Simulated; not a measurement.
# CoPt2Cr, a composed functional: a self-consistent calculation at fixed positions

Program: an electronic-structure code (development build), plane waves with its own PAW datasets. The cell is strained, with displaced atoms. It was generated, and needn't be a real material.

## Input

Lengths are in Å, energies in eV and positions fractional. Keys for the starting density, mixing and convergence are left out.

```yaml
crystal:
  lattice:
    - [3.715628, 0.00404, 0.002124]
    - [0.00404, 3.71838, -3.6e-05]
    - [0.002083, -3.5e-05, 3.635341]
  atoms:
    - { symbol: Co, position: [0.549831, 0.483628, 0.968873] }
    - { symbol: Pt, position: [0.983321, 0.458796, 0.495847] }
    - { symbol: Pt, position: [0.51669, 0.991912, 0.59074] }
    - { symbol: Cr, position: [0.962922, 0.883357, 0.911073] }
kpoints:
  mp_grid: { grid: [5, 5, 5], shift: [0.0, 0.0, 0.0] }
magnetization:
  spin_polarized: false
scf:
  occupations: { method: fermi_dirac }
  lower_state_search: "off"
hamiltonian:
  pseudopotentials: { kind: paw }
  xc: { exchange: r2scan, correlation: pbesol }
basis:
  ecutwfc: 500
```

## Result

- Free energy: -33619.1136 eV per cell, -8404.7784 eV per atom (its zero depends on the PAW datasets)
- Energy extrapolated to zero smearing: -33619.0246 eV per cell
- Valence electrons: 67
- k-points at the start of the run: 63
- Spin: not polarised

Electrons near each atom are the smooth valence density's integral over a sphere (radii in Å: Co 1.39, Pt 1.40, Cr 1.40). The spheres may overlap, only waves up to 11 Å⁻¹ are summed, and the values aren't ionic charges.

| Atom | Electrons |
|---|---|
| Co 1 | 17.62 |
| Pt 2 | 17.63 |
| Pt 3 | 17.83 |
| Cr 4 | 14.88 |

Long-wave Fourier components of the smooth valence density, as its integral over the cell times exp(-iG·r), in electrons:

| h k l | d, Å | Re | Im |
|---|---|---|---|
| 0 1 0 | 3.718 | -5.55 | 3.09 |
| 1 0 0 | 3.716 | -2.88 | 9.46 |
| 0 0 1 | 3.635 | -0.82 | 14.8 |
| 1 1 0 | 2.631 | -2.06 | 1.72 |
| 1 -1 0 | 2.626 | -0.53 | -5.93 |
| 1 0 1 | 2.600 | -7.69 | 0.36 |
| 0 1 -1 | 2.599 | -1.78 | -0.76 |
| 0 1 1 | 2.599 | -8.00 | 12.0 |
| 1 0 -1 | 2.597 | -3.19 | 6.45 |
| 1 1 1 | 2.132 | 22.7 | 5.39 |
| 1 1 -1 | 2.131 | 28.6 | 4.62 |
| 1 -1 1 | 2.129 | 29.2 | -7.41 |
| 1 -1 -1 | 2.128 | 25.1 | -10.4 |
| 0 2 0 | 1.859 | 19.8 | 11.2 |

This state isn't known to be the ground state.
